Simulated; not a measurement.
# RbNdB2, r2SCAN: a self-consistent calculation at fixed positions

Program: an electronic-structure code (development build), plane waves with its own PAW datasets. The cell is a known structure type with other elements put in, then strained and with its atoms displaced. It was generated, and needn't be a real material.

## Input

Lengths are in Å, energies in eV and positions fractional. Keys for the starting density, mixing and convergence are left out.

```yaml
crystal:
  lattice:
    - [1.952355, 3.383087, 0.008007]
    - [-1.951956, 3.382856, 0.007767]
    - [-1.951628, 1.144999, 7.504154]
  atoms:
    - { symbol: Rb, position: [0.513681, 0.974925, 0.499077] }
    - { symbol: Nd, position: [0.976308, 0.994518, 0.002537] }
    - { symbol: B, position: [0.273357, 0.473034, 0.797298] }
    - { symbol: B, position: [0.737145, 0.54989, 0.198517] }
kpoints:
  mp_grid: { grid: [5, 6, 3], shift: [0.5, 0.0, 0.0] }
magnetization:
  spin_polarized: false
scf:
  occupations: { method: fermi_dirac }
  lower_state_search: standard
hamiltonian:
  pseudopotentials: { kind: paw }
  xc: r2scan
basis:
  ecutwfc: 500
```

## Result

- Free energy: -10928.7077 eV per cell, -2732.1769 eV per atom (its zero depends on the PAW datasets)
- Energy extrapolated to zero smearing: -10928.5145 eV per cell
- Valence electrons: 29
- k-points at the start of the run: 46
- Spin: not polarised

Electrons near each atom are the smooth valence density's integral over a sphere (radii in Å: Rb 1.40, Nd 1.40, B 1.15). The spheres may overlap, only waves up to 11 Å⁻¹ are summed, and the values aren't ionic charges.

| Atom | Electrons |
|---|---|
| Rb 1 | 7.51 |
| Nd 2 | 11.55 |
| B 3 | 2.29 |
| B 4 | 2.32 |

Long-wave Fourier components of the smooth valence density, as its integral over the cell times exp(-iG·r), in electrons:

| h k l | d, Å | Re | Im |
|---|---|---|---|
| 0 0 1 | 7.502 | 6.11 | -0.22 |
| 0 0 2 | 3.751 | 10.6 | -0.30 |
| 1 0 0 | 3.345 | 2.11 | 1.54 |
| 0 1 1 | 3.345 | 2.38 | -0.59 |
| 1 1 0 | 3.343 | 2.00 | 1.07 |
| 1 1 1 | 3.244 | 8.66 | 1.86 |
| 1 0 -1 | 3.237 | 8.65 | 0.92 |
| 0 1 0 | 3.236 | 8.73 | 1.19 |
| 1 0 1 | 2.902 | 12.4 | 0.44 |
| 0 1 2 | 2.901 | 12.4 | 0.58 |
| 1 1 -1 | 2.893 | 12.2 | 1.18 |
| 1 1 2 | 2.710 | 0.96 | 0.64 |
| 0 1 -1 | 2.701 | 0.93 | -0.16 |
| 1 0 -2 | 2.700 | 0.90 | 1.41 |

This state isn't known to be the ground state.
